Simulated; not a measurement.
# Fe2Pt4S8, r2SCAN: a self-consistent calculation at fixed positions

Program: an electronic-structure code (development build), plane waves with its own PAW datasets. The cell is a known structure type with other elements put in, at an estimated volume. It was generated, and needn't be a real material.

## Input

Lengths are in Å, energies in eV and positions fractional. Keys for the starting density, mixing and convergence are left out.

```yaml
crystal:
  lattice:
    - [0.0, 5.074615, 5.074615]
    - [5.074615, 0.0, 5.074615]
    - [5.074615, 5.074615, 0.0]
  atoms:
    - { symbol: Fe, position: [0.0, 0.0, 0.0] }
    - { symbol: Fe, position: [0.25, 0.25, 0.25] }
    - { symbol: Pt, position: [0.625, 0.625, 0.625] }
    - { symbol: Pt, position: [0.125, 0.625, 0.625] }
    - { symbol: Pt, position: [0.625, 0.625, 0.125] }
    - { symbol: Pt, position: [0.625, 0.125, 0.625] }
    - { symbol: S, position: [0.385, 0.385, 0.385] }
    - { symbol: S, position: [0.405, 0.865, 0.865] }
    - { symbol: S, position: [0.385, 0.385, 0.845] }
    - { symbol: S, position: [0.865, 0.405, 0.865] }
    - { symbol: S, position: [0.845, 0.385, 0.385] }
    - { symbol: S, position: [0.865, 0.865, 0.865] }
    - { symbol: S, position: [0.385, 0.845, 0.385] }
    - { symbol: S, position: [0.865, 0.865, 0.405] }
kpoints:
  mp_grid: { grid: [3, 3, 3], shift: [0.0, 0.0, 0.0] }
magnetization:
  spin_polarized: false
scf:
  occupations: { method: fermi_dirac }
  lower_state_search: "off"
hamiltonian:
  pseudopotentials: { kind: paw }
  xc: r2scan
basis:
  ecutwfc: 500
```

## Result

- Free energy: -66367.7549 eV per cell, -4740.5539 eV per atom (its zero depends on the PAW datasets)
- Energy extrapolated to zero smearing: -66367.5809 eV per cell
- Valence electrons: 152
- k-points at the start of the run: 4
- Spin: not polarised

Electrons near each atom are the smooth valence density's integral over a sphere (radii in Å: Fe 1.40, Pt 1.40, S 1.32). The spheres may overlap, only waves up to 11 Å⁻¹ are summed, and the values aren't ionic charges.

| Atom | Electrons |
|---|---|
| Fe 1 | 15.46 |
| Fe 2 | 15.46 |
| Pt 3 | 17.13 |
| Pt 4 | 17.13 |
| Pt 5 | 17.13 |
| Pt 6 | 17.13 |
| S 7 | 5.42 |
| S 8 | 5.42 |
| S 9 | 5.42 |
| S 10 | 5.42 |
| S 11 | 5.42 |
| S 12 | 5.42 |
| S 13 | 5.42 |
| S 14 | 5.42 |

Long-wave Fourier components of the smooth valence density, as its integral over the cell times exp(-iG·r), in electrons:

| h k l | d, Å | Re | Im |
|---|---|---|---|
| 0 0 1 | 5.860 | -10.0 | 10.0 |
| 0 1 0 | 5.860 | -10.0 | 10.0 |
| 1 0 0 | 5.860 | -10.0 | 10.0 |
| 1 1 1 | 5.860 | -10.0 | -10.0 |
| 0 1 -1 | 3.588 | 25.3 | 0.00 |
| 1 0 -1 | 3.588 | 25.3 | 0.00 |
| 1 1 2 | 3.588 | 25.3 | 0.00 |
| 1 2 1 | 3.588 | 25.3 | 0.00 |
| 1 -1 0 | 3.588 | 25.3 | 0.00 |
| 2 1 1 | 3.588 | 25.3 | 0.00 |
| 0 1 2 | 3.060 | 26.6 | 26.6 |
| 0 2 1 | 3.060 | 26.6 | 26.6 |
| 1 0 2 | 3.060 | 26.6 | 26.6 |
| 1 1 -1 | 3.060 | 26.6 | -26.6 |

This state isn't known to be the ground state.
